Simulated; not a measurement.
# Ti6Ag2Ge2Zr2S2, PBE: a self-consistent calculation at fixed positions

Program: an electronic-structure code (development build), plane waves with its own PAW datasets. The cell is a stack of two films. It was generated, and needn't be a real material.

## Input

Lengths are in Å, energies in eV and positions fractional. Keys for the starting density, mixing and convergence are left out.

```yaml
crystal:
  lattice:
    - [3.996598, -0.115415, 0.057908]
    - [-0.119005, 3.958504, 0.007492]
    - [0.263788, 0.033097, 17.551678]
  atoms:
    - { symbol: Ti, position: [0.920121, 0.539421, 0.054532] }
    - { symbol: Ti, position: [0.933123, 0.630507, 0.325302] }
    - { symbol: Ti, position: [0.878458, 0.020338, 0.212648] }
    - { symbol: Ti, position: [0.890096, 0.106405, 0.447066] }
    - { symbol: Ag, position: [0.332907, 0.045952, 0.068579] }
    - { symbol: Ag, position: [0.40795, 0.097096, 0.329098] }
    - { symbol: Ti, position: [0.381315, 0.55104, 0.213803] }
    - { symbol: Ti, position: [0.387625, 0.623426, 0.461494] }
    - { symbol: Ge, position: [0.867613, 0.717888, 0.608925] }
    - { symbol: Ge, position: [0.397098, 0.244608, 0.634899] }
    - { symbol: Zr, position: [0.91127, 0.168577, 0.920062] }
    - { symbol: Zr, position: [0.36736, 0.69675, 0.727774] }
    - { symbol: S, position: [0.910648, 0.214488, 0.766591] }
    - { symbol: S, position: [0.403192, 0.648482, 0.878338] }
kpoints:
  mp_grid: { grid: [5, 5, 1], shift: [0.5, 0.0, 0.0] }
magnetization:
  spin_polarized: false
scf:
  occupations: { method: fermi_dirac }
  lower_state_search: "off"
hamiltonian:
  pseudopotentials: { kind: paw }
  xc: pbe
basis:
  ecutwfc: 420
```

## Result

- Free energy: -48941.4634 eV per cell, -3495.8188 eV per atom (its zero depends on the PAW datasets)
- Energy extrapolated to zero smearing: -48941.1767 eV per cell
- Valence electrons: 174
- k-points at the start of the run: 13
- Spin: not polarised

Electrons near each atom are the smooth valence density's integral over a sphere (radii in Å: Ti 1.40, Ag 1.40, Ge 1.40, Zr 1.40, S 1.32). The spheres may overlap, only waves up to 11 Å⁻¹ are summed, and the values aren't ionic charges.

| Atom | Electrons |
|---|---|
| Ti 1 | 10.70 |
| Ti 2 | 11.02 |
| Ti 3 | 10.91 |
| Ti 4 | 10.79 |
| Ag 5 | 18.15 |
| Ag 6 | 18.37 |
| Ti 7 | 10.89 |
| Ti 8 | 10.70 |
| Ge 9 | 12.81 |
| Ge 10 | 13.04 |
| Zr 11 | 9.84 |
| Zr 12 | 10.11 |
| S 13 | 5.35 |
| S 14 | 5.31 |

Long-wave Fourier components of the smooth valence density, as its integral over the cell times exp(-iG·r), in electrons:

| h k l | d, Å | Re | Im |
|---|---|---|---|
| 0 0 1 | 17.546 | -9.74 | -22.2 |
| 0 0 2 | 8.773 | -6.05 | -7.84 |
| 0 0 3 | 5.849 | 26.6 | -3.90 |
| 0 0 4 | 4.386 | -9.66 | -7.02 |
| 1 0 0 | 3.990 | -3.97 | -13.5 |
| 0 1 0 | 3.953 | 10.9 | -2.08 |
| 1 0 1 | 3.916 | 3.20 | -3.25 |
| 1 0 -1 | 3.866 | 11.7 | -4.96 |
| 0 1 1 | 3.861 | 2.75 | -19.2 |
| 0 1 -1 | 3.853 | 7.45 | 4.72 |
| 1 0 2 | 3.673 | 4.59 | 7.96 |
| 0 1 2 | 3.611 | 7.99 | 0.71 |
| 0 1 -2 | 3.598 | -3.75 | -7.84 |
| 1 0 -2 | 3.592 | 15.4 | 0.65 |

This state isn't known to be the ground state.
